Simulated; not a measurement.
# Co2O4, PBEsol +U: a self-consistent calculation at fixed positions

Program: an electronic-structure code (development build), plane waves with its own PAW datasets. The cell is a known structure type with other elements put in, at an estimated volume. It was generated, and needn't be a real material.

## Input

Lengths are in Å, energies in eV and positions fractional. Keys for the starting density, mixing and convergence are left out.

```yaml
crystal:
  lattice:
    - [4.3786967, 0.0, 0.0]
    - [0.0, 4.3786967, 0.0]
    - [0.0, 0.0, 2.87834362]
  atoms:
    - { symbol: Co, position: [0.0, 0.0, 0.0], spin: 5.0 }
    - { symbol: Co, position: [0.5, 0.5, 0.5], spin: 5.0 }
    - { symbol: O, position: [0.304, 0.304, 0.0] }
    - { symbol: O, position: [0.696, 0.696, 0.0] }
    - { symbol: O, position: [0.804, 0.196, 0.5] }
    - { symbol: O, position: [0.196, 0.804, 0.5] }
kpoints:
  mp_grid: { grid: [4, 4, 6], shift: [0.0, 0.0, 0.0] }
magnetization:
  spin_polarized: true
scf:
  occupations: { method: fermi_dirac, width: 0.0366 }
hamiltonian:
  pseudopotentials: { kind: paw }
  xc: pbesol
  hubbard:
    projectors: all-electron-ortho-atomic
    sites: [{ species: Co, l: d, u_eff: 3.67 }]
basis:
  ecutwfc: 420
```

## Result

- Free energy: -12419.7637 eV per cell, -2069.9606 eV per atom (its zero depends on the PAW datasets)
- Energy extrapolated to zero smearing: -12419.7596 eV per cell
- Valence electrons: 58
- k-points at the start of the run: 24
- Spin: collinear
- Total spin moment of the cell: about 2.0 μB

Electrons near each atom are the smooth valence density's integral over a sphere (radii in Å: Co 1.39, O 0.95). The spheres may overlap, only waves up to 11 Å⁻¹ are summed, and the values aren't ionic charges. The spin moments are the program's own, from other spheres that don't overlap.

| Atom | Electrons | Spin moment, μB |
|---|---|---|
| Co 1 | 18.00 | 0.42 |
| Co 2 | 18.00 | 0.42 |
| O 3 | 5.60 | 0.25 |
| O 4 | 5.60 | 0.25 |
| O 5 | 5.60 | 0.25 |
| O 6 | 5.60 | 0.25 |

Long-wave Fourier components of the smooth valence density, as the integral over the cell of the density times exp(-iG·r), in electrons:

| h k l | d, Å | Re | Im |
|---|---|---|---|
| 1 1 0 | 3.096 | 27.0 | 0.00 |
| 1 -1 0 | 3.096 | 27.0 | 0.00 |
| 0 1 1 | 2.405 | 16.9 | 0.00 |
| 0 1 -1 | 2.405 | 16.9 | 0.00 |
| 1 0 1 | 2.405 | 16.9 | 0.00 |
| 1 0 -1 | 2.405 | 16.9 | 0.00 |
| 0 2 0 | 2.189 | 10.2 | 0.00 |
| 2 0 0 | 2.189 | 10.2 | 0.00 |
| 1 1 1 | 2.108 | -11.2 | 0.00 |
| 1 1 -1 | 2.108 | -11.2 | 0.00 |
| 1 -1 1 | 2.108 | 11.2 | 0.00 |
| 1 -1 -1 | 2.108 | 11.2 | 0.00 |
| 1 2 0 | 1.958 | 6.84 | 0.00 |
| 1 -2 0 | 1.958 | -6.84 | 0.00 |

This state isn't known to be the ground state.
